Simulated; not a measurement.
# Co2Fe4O8, PBE +U: a self-consistent calculation at fixed positions

Program: an electronic-structure code (development build), plane waves with its own PAW datasets. The cell is a known structure type with other elements put in, at an estimated volume. It was generated, and needn't be a real material.

## Input

Lengths are in Å, energies in eV and positions fractional. Keys for the starting density, mixing and convergence are left out.

```yaml
crystal:
  lattice:
    - [0.0, 4.18781397, 4.18781397]
    - [4.18781397, 0.0, 4.18781397]
    - [4.18781397, 4.18781397, 0.0]
  atoms:
    - { symbol: Co, position: [0.375, 0.375, 0.375], spin: 3.0 }
    - { symbol: Co, position: [0.625, 0.625, 0.625], spin: 3.0 }
    - { symbol: Fe, position: [0.0, 0.0, 0.5], spin: -4.0 }
    - { symbol: Fe, position: [0.0, 0.5, 0.0], spin: -4.0 }
    - { symbol: Fe, position: [0.0, 0.0, 0.0], spin: -4.0 }
    - { symbol: Fe, position: [0.5, 0.0, 0.0], spin: -4.0 }
    - { symbol: O, position: [0.2386, 0.2385, 0.2385], spin: 0.0 }
    - { symbol: O, position: [0.2156, 0.7615, 0.7614], spin: 0.0 }
    - { symbol: O, position: [0.2385, 0.2386, 0.7844], spin: 0.0 }
    - { symbol: O, position: [0.7615, 0.2156, 0.7615], spin: 0.0 }
    - { symbol: O, position: [0.7844, 0.2385, 0.2385], spin: 0.0 }
    - { symbol: O, position: [0.7615, 0.7614, 0.7615], spin: 0.0 }
    - { symbol: O, position: [0.2385, 0.7844, 0.2386], spin: 0.0 }
    - { symbol: O, position: [0.7614, 0.7615, 0.2156], spin: 0.0 }
kpoints:
  mp_grid: { grid: [4, 4, 4], shift: [0.0, 0.0, 0.0] }
magnetization:
  spin_polarized: true
scf:
  occupations: { method: gaussian, width: 0.1955 }
hamiltonian:
  pseudopotentials: { kind: paw }
  xc: pbe
  hubbard:
    projectors: all-electron-ortho-atomic
    sites:
      - { species: Co, l: d, u_eff: 6.19 }
      - { species: Fe, l: d, u_eff: 4.19 }
basis:
  ecutwfc: 420
```

## Result

- Free energy: -32699.3655 eV per cell, -2335.6690 eV per atom (its zero depends on the PAW datasets)
- Energy extrapolated to zero smearing: -32699.3654 eV per cell
- Valence electrons: 146
- k-points at the start of the run: 13
- Spin: collinear
- Total spin moment of the cell: about -14.0 μB

Electrons near each atom are the smooth valence density's integral over a sphere (radii in Å: Co 1.39, Fe 1.40, O 0.95). The spheres may overlap, only waves up to 11 Å⁻¹ are summed, and the values aren't ionic charges. The spin moments are the program's own, from other spheres that don't overlap.

| Atom | Electrons | Spin moment, μB |
|---|---|---|
| Co 1 | 16.54 | 2.47 |
| Co 2 | 16.54 | 2.47 |
| Fe 3 | 15.94 | -3.92 |
| Fe 4 | 15.94 | -3.92 |
| Fe 5 | 15.94 | -3.92 |
| Fe 6 | 15.94 | -3.92 |
| O 7 | 5.77 | -0.27 |
| O 8 | 5.77 | -0.27 |
| O 9 | 5.77 | -0.27 |
| O 10 | 5.77 | -0.27 |
| O 11 | 5.77 | -0.27 |
| O 12 | 5.77 | -0.27 |
| O 13 | 5.77 | -0.27 |
| O 14 | 5.77 | -0.27 |

Long-wave Fourier components of the smooth valence density, as its integral over the cell times exp(-iG·r), in electrons:

| h k l | d, Å | Re | Im |
|---|---|---|---|
| 0 0 1 | 4.836 | 10.9 | 0.00 |
| 0 1 0 | 4.836 | 10.9 | 0.00 |
| 1 0 0 | 4.836 | 10.9 | 0.00 |
| 1 1 1 | 4.836 | -10.9 | 0.00 |
| 0 1 -1 | 2.961 | 25.4 | 0.00 |
| 1 0 -1 | 2.961 | 25.4 | 0.00 |
| 1 1 2 | 2.961 | -25.4 | 0.00 |
| 1 2 1 | 2.961 | -25.4 | 0.00 |
| 1 -1 0 | 2.961 | 25.4 | 0.00 |
| 2 1 1 | 2.961 | -25.4 | 0.00 |
| 0 1 2 | 2.525 | 35.0 | 0.00 |
| 0 2 1 | 2.525 | 35.0 | 0.00 |
| 1 0 2 | 2.525 | 35.0 | 0.00 |
| 1 1 -1 | 2.525 | -35.0 | 0.00 |

This state isn't known to be the ground state.
